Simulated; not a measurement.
# RhHgCl6Cs2, r2SCAN: a self-consistent calculation at fixed positions

Program: an electronic-structure code (development build), plane waves with its own PAW datasets. The cell is a known structure type with other elements put in, at an estimated volume. It was generated, and needn't be a real material.

## Input

Lengths are in Å, energies in eV and positions fractional. Keys for the starting density, mixing and convergence are left out.

```yaml
crystal:
  lattice:
    - [0.0, 7.344853, 0.0]
    - [7.344853, 0.0, 0.0]
    - [3.672427, 3.672427, -5.373246]
  atoms:
    - { symbol: Rh, position: [0.0, 0.0, 0.0] }
    - { symbol: Hg, position: [0.5, 0.5, 0.0] }
    - { symbol: Cl, position: [0.288, 0.288, 0.424] }
    - { symbol: Cl, position: [0.712, 0.712, 0.576] }
    - { symbol: Cs, position: [0.75, 0.25, 0.5] }
    - { symbol: Cs, position: [0.25, 0.75, 0.5] }
    - { symbol: Cl, position: [0.218, 0.218, 0.0] }
    - { symbol: Cl, position: [0.218, 0.782, 0.0] }
    - { symbol: Cl, position: [0.782, 0.782, 0.0] }
    - { symbol: Cl, position: [0.782, 0.218, 0.0] }
kpoints:
  mp_grid: { grid: [3, 3, 4], shift: [0.5, 0.5, 0.5] }
magnetization:
  spin_polarized: false
scf:
  occupations: { method: fermi_dirac }
  lower_state_search: "off"
hamiltonian:
  pseudopotentials: { kind: paw }
  xc: r2scan
basis:
  ecutwfc: 500
```

## Result

- Free energy: -38129.2324 eV per cell, -3812.9232 eV per atom (its zero depends on the PAW datasets)
- Energy extrapolated to zero smearing: -38129.1054 eV per cell
- Valence electrons: 97
- k-points at the start of the run: 12
- Spin: not polarised

Electrons near each atom are the smooth valence density's integral over a sphere (radii in Å: Rh 1.40, Hg 1.40, Cl 1.28, Cs 1.40). The spheres may overlap, only waves up to 11 Å⁻¹ are summed, and the values aren't ionic charges.

| Atom | Electrons |
|---|---|
| Rh 1 | 16.38 |
| Hg 2 | 18.66 |
| Cl 3 | 6.28 |
| Cl 4 | 6.28 |
| Cs 5 | 6.67 |
| Cs 6 | 6.67 |
| Cl 7 | 6.30 |
| Cl 8 | 6.30 |
| Cl 9 | 6.30 |
| Cl 10 | 6.30 |

Long-wave Fourier components of the smooth valence density, as its integral over the cell times exp(-iG·r), in electrons:

| h k l | d, Å | Re | Im |
|---|---|---|---|
| 0 1 1 | 6.064 | -0.57 | 0.00 |
| 1 0 1 | 6.064 | -0.57 | 0.00 |
| 0 1 0 | 6.064 | -0.57 | 0.00 |
| 1 0 0 | 6.064 | -0.57 | 0.00 |
| 0 0 1 | 5.373 | 31.9 | 0.00 |
| 1 1 1 | 5.194 | 31.1 | 0.00 |
| 1 -1 0 | 5.194 | 31.1 | 0.00 |
| 1 1 2 | 3.734 | 28.0 | 0.00 |
| 1 1 0 | 3.734 | 28.0 | 0.00 |
| 1 -1 1 | 3.734 | 28.0 | 0.00 |
| 1 -1 -1 | 3.734 | 28.0 | 0.00 |
| 0 2 1 | 3.672 | 27.3 | 0.00 |
| 2 0 1 | 3.672 | 27.3 | 0.00 |
| 0 1 2 | 3.220 | 6.27 | 0.00 |

This state isn't known to be the ground state.
